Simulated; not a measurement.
# In4La2Pt2, PBE with spin-orbit coupling: a self-consistent calculation at fixed positions

Program: an electronic-structure code (development build), plane waves with its own PAW datasets. The cell is a known structure type with other elements put in, at an estimated volume. It was generated, and needn't be a real material.

## Input

Lengths are in Å, energies in eV and positions fractional. Keys for the starting density, mixing and convergence are left out.

```yaml
crystal:
  lattice:
    - [4.371751, 0.0, 0.0]
    - [0.0, 4.371751, 0.0]
    - [0.0, 0.0, 9.396002]
  atoms:
    - { symbol: In, position: [0.25, 0.25, 0.818] }
    - { symbol: In, position: [0.75, 0.75, 0.182] }
    - { symbol: La, position: [0.75, 0.75, 0.7622] }
    - { symbol: La, position: [0.25, 0.25, 0.2378] }
    - { symbol: In, position: [0.75, 0.25, 0.5] }
    - { symbol: In, position: [0.25, 0.75, 0.5] }
    - { symbol: Pt, position: [0.75, 0.25, 0.0] }
    - { symbol: Pt, position: [0.25, 0.75, 0.0] }
kpoints:
  mp_grid: { grid: [4, 4, 2], shift: [0.5, 0.5, 0.0] }
magnetization:
  noncollinear: true
  spin_orbit: true
scf:
  occupations: { method: fermi_dirac }
hamiltonian:
  pseudopotentials: { kind: paw_fr }
  xc: pbe
basis:
  ecutwfc: 420
```

## Result

- Free energy: -60028.4684 eV per cell, -7503.5585 eV per atom (its zero depends on the PAW datasets)
- Energy extrapolated to zero smearing: -60028.3608 eV per cell
- Valence electrons: 110
- k-points at the start of the run: 6
- Spin: spinor wavefunctions, with every site's spin moment under 0.01 μB

Electrons near each atom are the smooth valence density's integral over a sphere (radii in Å: In 1.40, La 1.40, Pt 1.40). The spheres may overlap, only waves up to 11 Å⁻¹ are summed, and the values aren't ionic charges.

| Atom | Electrons |
|---|---|
| In 1 | 11.70 |
| In 2 | 11.70 |
| La 3 | 8.35 |
| La 4 | 8.35 |
| In 5 | 11.52 |
| In 6 | 11.52 |
| Pt 7 | 17.01 |
| Pt 8 | 17.01 |

Long-wave Fourier components of the smooth valence density, as its integral over the cell times exp(-iG·r), in electrons:

| h k l | d, Å | Re | Im |
|---|---|---|---|
| 0 0 1 | 9.396 | 21.3 | 0.00 |
| 0 0 2 | 4.698 | 22.1 | 0.00 |
| 0 1 1 | 3.964 | 5.11 | 0.00 |
| 0 1 -1 | 3.964 | -5.11 | 0.00 |
| 1 0 1 | 3.964 | 5.11 | 0.00 |
| 1 0 -1 | 3.964 | -5.11 | 0.00 |
| 0 1 2 | 3.200 | 10.6 | 0.00 |
| 0 1 -2 | 3.200 | -10.6 | 0.00 |
| 1 0 2 | 3.200 | 10.6 | 0.00 |
| 1 0 -2 | 3.200 | -10.6 | 0.00 |
| 0 0 3 | 3.132 | -10.2 | 0.00 |
| 1 1 0 | 3.091 | 14.0 | 0.00 |
| 1 -1 0 | 3.091 | -14.0 | 0.00 |
| 1 1 1 | 2.937 | -0.20 | 0.00 |

This state isn't known to be the ground state.
